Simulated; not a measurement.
# O6Cr2Ce2, r2SCAN: a self-consistent calculation at fixed positions

Program: an electronic-structure code (development build), plane waves with its own PAW datasets. The cell is strained, with displaced atoms. It was generated, and needn't be a real material.

## Input

Lengths are in Å, energies in eV and positions fractional. Keys for the starting density, mixing and convergence are left out.

```yaml
crystal:
  lattice:
    - [7.630832, 0.073284, -0.025679]
    - [0.036642, 3.81705, -0.017611]
    - [-0.01284, -0.017611, 3.782571]
  atoms:
    - { symbol: O, position: [0.231616, 0.50105, 0.998284] }
    - { symbol: O, position: [0.723809, 0.505683, 0.971049] }
    - { symbol: O, position: [0.012744, 0.475422, 0.47859] }
    - { symbol: O, position: [0.518169, 0.531852, 0.5201] }
    - { symbol: O, position: [0.252406, 0.997983, 0.539556] }
    - { symbol: O, position: [0.748776, 0.054625, 0.52426] }
    - { symbol: Cr, position: [0.250297, 0.512053, 0.41562] }
    - { symbol: Cr, position: [0.743782, 0.575919, 0.50071] }
    - { symbol: Ce, position: [0.001998, 0.000889, 0.992887] }
    - { symbol: Ce, position: [0.486553, 0.043264, 0.97385] }
kpoints:
  mp_grid: { grid: [3, 5, 5], shift: [0.0, 0.0, 0.5] }
magnetization:
  spin_polarized: false
scf:
  occupations: { method: gaussian, width: 0.0726 }
  lower_state_search: standard
hamiltonian:
  pseudopotentials: { kind: paw }
  xc: r2scan
basis:
  ecutwfc: 500
```

## Result

- Free energy: -23364.4057 eV per cell, -2336.4406 eV per atom (its zero depends on the PAW datasets)
- Energy extrapolated to zero smearing: -23364.3848 eV per cell
- Valence electrons: 88
- k-points at the start of the run: 38
- Spin: not polarised

Electrons near each atom are the smooth valence density's integral over a sphere (radii in Å: O 0.95, Cr 1.40, Ce 1.40). The spheres may overlap, only waves up to 11 Å⁻¹ are summed, and the values aren't ionic charges.

| Atom | Electrons |
|---|---|
| O 1 | 5.95 |
| O 2 | 5.79 |
| O 3 | 5.78 |
| O 4 | 5.83 |
| O 5 | 5.78 |
| O 6 | 5.79 |
| Cr 7 | 15.52 |
| Cr 8 | 15.21 |
| Ce 9 | 9.26 |
| Ce 10 | 9.29 |

Long-wave Fourier components of the smooth valence density, as its integral over the cell times exp(-iG·r), in electrons:

| h k l | d, Å | Re | Im |
|---|---|---|---|
| 1 0 0 | 7.630 | -0.89 | -0.80 |
| 0 1 0 | 3.816 | -17.8 | 2.74 |
| 2 0 0 | 3.815 | -18.5 | -4.54 |
| 0 0 1 | 3.782 | -17.2 | -1.09 |
| 1 1 0 | 3.440 | -1.97 | -0.27 |
| 1 0 -1 | 3.398 | 5.88 | -0.12 |
| 1 -1 0 | 3.387 | 3.29 | 0.55 |
| 1 0 1 | 3.380 | -5.21 | -4.21 |
| 2 1 0 | 2.724 | 16.3 | 0.78 |
| 0 1 -1 | 2.699 | 13.9 | -10.3 |
| 2 0 -1 | 2.695 | 15.4 | -2.25 |
| 2 0 1 | 2.677 | 15.6 | 3.08 |
| 0 1 1 | 2.674 | 14.7 | 1.78 |
| 2 -1 0 | 2.673 | 14.6 | 9.29 |

This state isn't known to be the ground state.
